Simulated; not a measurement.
# PuAu2Si2, r2SCAN: a self-consistent calculation at fixed positions

Program: an electronic-structure code (development build), plane waves with its own PAW datasets. The cell matches entry 1510460 of the Crystallography Open Database, at 1.022 times its volume per atom.

## Input

Lengths are in Å, energies in eV and positions fractional. Keys for the starting density, mixing and convergence are left out.

```yaml
crystal:
  lattice:
    - [0.0, 4.281762, 0.0]
    - [4.281762, 0.0, 0.0]
    - [2.140881, 2.140881, -5.134387]
  atoms:
    - { symbol: Pu, position: [0.0, 0.0, 0.0] }
    - { symbol: Au, position: [0.75, 0.25, 0.5] }
    - { symbol: Au, position: [0.25, 0.75, 0.5] }
    - { symbol: Si, position: [0.3312, 0.3312, 0.3376] }
    - { symbol: Si, position: [0.6688, 0.6688, 0.6624] }
kpoints:
  mp_grid: { grid: [5, 5, 4], shift: [0.5, 0.5, 0.5] }
magnetization:
  spin_polarized: false
scf:
  occupations: { method: fermi_dirac }
  lower_state_search: standard
hamiltonian:
  pseudopotentials: { kind: paw }
  xc: r2scan
basis:
  ecutwfc: 500
```

## Result

- Free energy: -42679.5175 eV per cell, -8535.9035 eV per atom (its zero depends on the PAW datasets)
- Energy extrapolated to zero smearing: -42679.4165 eV per cell
- Valence electrons: 62
- k-points at the start of the run: 30
- Spin: not polarised

Electrons near each atom are the smooth valence density's integral over a sphere (radii in Å: Pu 1.40, Au 1.40, Si 1.40). The spheres may overlap, only waves up to 11 Å⁻¹ are summed, and the values aren't ionic charges.

| Atom | Electrons |
|---|---|
| Pu 1 | 13.14 |
| Au 2 | 18.52 |
| Au 3 | 18.52 |
| Si 4 | 4.15 |
| Si 5 | 4.15 |

Long-wave Fourier components of the smooth valence density, as the integral over the cell of the density times exp(-iG·r), in electrons:

| h k l | d, Å | Re | Im |
|---|---|---|---|
| 0 0 1 | 5.134 | -22.6 | 0.00 |
| 0 1 0 | 3.952 | 8.00 | 0.00 |
| 0 1 1 | 3.952 | 8.00 | 0.00 |
| 1 0 0 | 3.952 | 8.00 | 0.00 |
| 1 0 1 | 3.952 | 8.00 | 0.00 |
| 1 1 1 | 3.028 | -14.0 | 0.00 |
| 1 -1 0 | 3.028 | -14.0 | 0.00 |
| 0 1 2 | 2.674 | 7.67 | 0.00 |
| 0 1 -1 | 2.674 | 7.68 | 0.00 |
| 1 0 2 | 2.674 | 7.67 | 0.00 |
| 1 0 -1 | 2.674 | 7.68 | 0.00 |
| 1 1 0 | 2.608 | 25.7 | 0.00 |
| 1 1 2 | 2.608 | 25.7 | 0.00 |
| 1 -1 1 | 2.608 | 25.7 | 0.00 |

This state isn't known to be the ground state.
